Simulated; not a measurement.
# Tl4Se4, r2SCAN: a self-consistent calculation at fixed positions

Program: an electronic-structure code (development build), plane waves with its own PAW datasets. The cell is strained, with displaced atoms. It was generated, and needn't be a real material.

## Input

Lengths are in Å, energies in eV and positions fractional. Keys for the starting density, mixing and convergence are left out.

```yaml
crystal:
  lattice:
    - [-4.092651, 4.008888, 3.52367]
    - [4.084821, -4.032408, 3.541646]
    - [4.061743, 4.001499, -3.550617]
  atoms:
    - { symbol: Tl, position: [0.175126, 0.17268, 0.958926] }
    - { symbol: Tl, position: [0.730268, 0.77875, 0.042693] }
    - { symbol: Tl, position: [0.74245, 0.288888, 0.499053] }
    - { symbol: Tl, position: [0.233533, 0.735425, 0.485196] }
    - { symbol: Se, position: [0.693395, 0.13233, 0.934445] }
    - { symbol: Se, position: [0.205418, 0.337982, 0.480367] }
    - { symbol: Se, position: [0.365739, 0.867972, 0.197781] }
    - { symbol: Se, position: [0.883108, 0.759942, 0.565672] }
kpoints:
  mp_grid: { grid: [4, 4, 3], shift: [0.0, 0.5, 0.0] }
magnetization:
  spin_polarized: false
scf:
  occupations: { method: methfessel_paxton, width: 0.0254 }
  lower_state_search: "off"
hamiltonian:
  pseudopotentials: { kind: paw }
  xc: r2scan
basis:
  ecutwfc: 500
```

## Result

- Free energy: -67747.9344 eV per cell, -8468.4918 eV per atom (its zero depends on the PAW datasets)
- Energy extrapolated to zero smearing: -67747.9344 eV per cell
- Valence electrons: 116
- k-points at the start of the run: 24
- Spin: not polarised

Electrons near each atom are the smooth valence density's integral over a sphere (radii in Å: Tl 1.40, Se 1.40). The spheres may overlap, only waves up to 11 Å⁻¹ are summed, and the values aren't ionic charges.

| Atom | Electrons |
|---|---|
| Tl 1 | 11.28 |
| Tl 2 | 11.22 |
| Tl 3 | 11.25 |
| Tl 4 | 11.36 |
| Se 5 | 14.93 |
| Se 6 | 14.93 |
| Se 7 | 15.07 |
| Se 8 | 15.03 |

Long-wave Fourier components of the smooth valence density, as the integral over the cell of the density times exp(-iG·r), in electrons:

| h k l | d, Å | Re | Im |
|---|---|---|---|
| 1 -1 0 | 5.734 | -7.60 | 5.60 |
| 0 0 1 | 5.690 | -10.0 | -4.94 |
| 1 0 -1 | 5.343 | -1.73 | 2.47 |
| 0 1 0 | 5.332 | 15.6 | 3.26 |
| 0 1 -1 | 5.316 | 15.3 | -3.40 |
| 1 0 0 | 5.281 | 3.96 | -0.31 |
| 1 -1 -1 | 4.073 | -1.00 | -2.58 |
| 1 -1 1 | 4.005 | 5.60 | 18.7 |
| 1 1 -1 | 3.533 | 12.9 | -11.4 |
| 1 -2 0 | 3.239 | -25.6 | -2.24 |
| 2 -1 -1 | 3.236 | -36.4 | -0.36 |
| 1 0 -2 | 3.228 | 11.1 | 10.8 |
| 1 -2 1 | 3.218 | 19.1 | 4.53 |
| 0 1 1 | 3.215 | 31.6 | -7.94 |

This state isn't known to be the ground state.
